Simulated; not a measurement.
# Nd4Ge11Cr4, PBE: a self-consistent calculation at fixed positions

Program: an electronic-structure code (development build), plane waves with its own PAW datasets. The cell is a crystal's, with a point defect. It was generated, and needn't be a real material.

## Input

Lengths are in Å, energies in eV and positions fractional. Keys for the starting density, mixing and convergence are left out.

```yaml
crystal:
  lattice:
    - [6.272121, 0.005426, 0.091613]
    - [-3.046254, 5.193232, 5.549161]
    - [3.21647, -5.301087, 5.741319]
  atoms:
    - { symbol: Nd, position: [0.342756, 0.66421, 0.026609] }
    - { symbol: Nd, position: [0.340067, 0.238365, 0.56168] }
    - { symbol: Nd, position: [0.619517, 0.789913, 0.471563] }
    - { symbol: Nd, position: [0.672531, 0.33104, 0.972143] }
    - { symbol: Ge, position: [0.201004, 0.837797, 0.431999] }
    - { symbol: Ge, position: [0.162232, 0.321075, 0.93581] }
    - { symbol: Ge, position: [0.749483, 0.417864, 0.274181] }
    - { symbol: Ge, position: [0.811522, 0.957353, 0.756006] }
    - { symbol: Ge, position: [0.643165, 0.551693, 0.693844] }
    - { symbol: Ge, position: [0.774188, 0.677556, 0.056185] }
    - { symbol: Ge, position: [0.829091, 0.184778, 0.574941] }
    - { symbol: Ge, position: [0.164188, 0.00637, 0.188886] }
    - { symbol: Ge, position: [0.188272, 0.556084, 0.756629] }
    - { symbol: Ge, position: [0.389907, 0.454739, 0.279569] }
    - { symbol: Ge, position: [0.375952, 0.915525, 0.77572] }
    - { symbol: Cr, position: [0.050548, 0.005433, 0.999354] }
    - { symbol: Cr, position: [0.993342, 0.507488, 0.499703] }
    - { symbol: Cr, position: [0.985662, 0.237626, 0.23107] }
    - { symbol: Cr, position: [0.913577, 0.723835, 0.764328] }
kpoints:
  mp_grid: { grid: [4, 3, 3], shift: [0.0, 0.0, 0.5] }
magnetization:
  spin_polarized: false
scf:
  occupations: { method: fermi_dirac }
  lower_state_search: "off"
hamiltonian:
  pseudopotentials: { kind: paw }
  xc: pbe
basis:
  ecutwfc: 420
```

## Result

- Free energy: -90074.3169 eV per cell, -4740.7535 eV per atom (its zero depends on the PAW datasets)
- Energy extrapolated to zero smearing: -90073.0997 eV per cell
- Valence electrons: 266
- k-points at the start of the run: 19
- Spin: not polarised

Electrons near each atom are the smooth valence density's integral over a sphere (radii in Å: Nd 1.40, Ge 1.40, Cr 1.40). The spheres may overlap, only waves up to 11 Å⁻¹ are summed, and the values aren't ionic charges.

| Atom | Electrons |
|---|---|
| Nd 1 | 11.67 |
| Nd 2 | 11.59 |
| Nd 3 | 11.61 |
| Nd 4 | 11.65 |
| Ge 5 | 12.89 |
| Ge 6 | 13.31 |
| Ge 7 | 13.24 |
| Ge 8 | 13.21 |
| Ge 9 | 13.64 |
| Ge 10 | 13.27 |
| Ge 11 | 13.02 |
| Ge 12 | 13.43 |
| Ge 13 | 13.21 |
| Ge 14 | 13.23 |
| Ge 15 | 13.08 |
| Cr 16 | 13.84 |
| Cr 17 | 13.42 |
| Cr 18 | 13.47 |
| Cr 19 | 14.16 |

Long-wave Fourier components of the smooth valence density, as its integral over the cell times exp(-iG·r), in electrons:

| h k l | d, Å | Re | Im |
|---|---|---|---|
| 0 0 1 | 7.761 | 3.39 | 17.2 |
| 0 1 0 | 7.614 | -20.4 | 6.73 |
| 0 1 1 | 5.643 | -20.5 | 7.05 |
| 1 0 1 | 5.551 | -1.98 | -10.6 |
| 1 -1 0 | 5.413 | 17.9 | -3.26 |
| 1 0 0 | 5.388 | 29.5 | -1.37 |
| 1 -1 1 | 5.378 | 17.7 | -10.7 |
| 0 1 -1 | 5.249 | 28.9 | -6.61 |
| 1 0 2 | 3.963 | 20.3 | -7.37 |
| 1 1 1 | 3.928 | -23.0 | -31.6 |
| 0 0 2 | 3.881 | -8.81 | -5.48 |
| 1 -1 -1 | 3.867 | 34.6 | 5.75 |
| 1 -1 2 | 3.828 | -9.44 | -13.4 |
| 1 -2 0 | 3.826 | -9.15 | -2.02 |

This state isn't known to be the ground state.
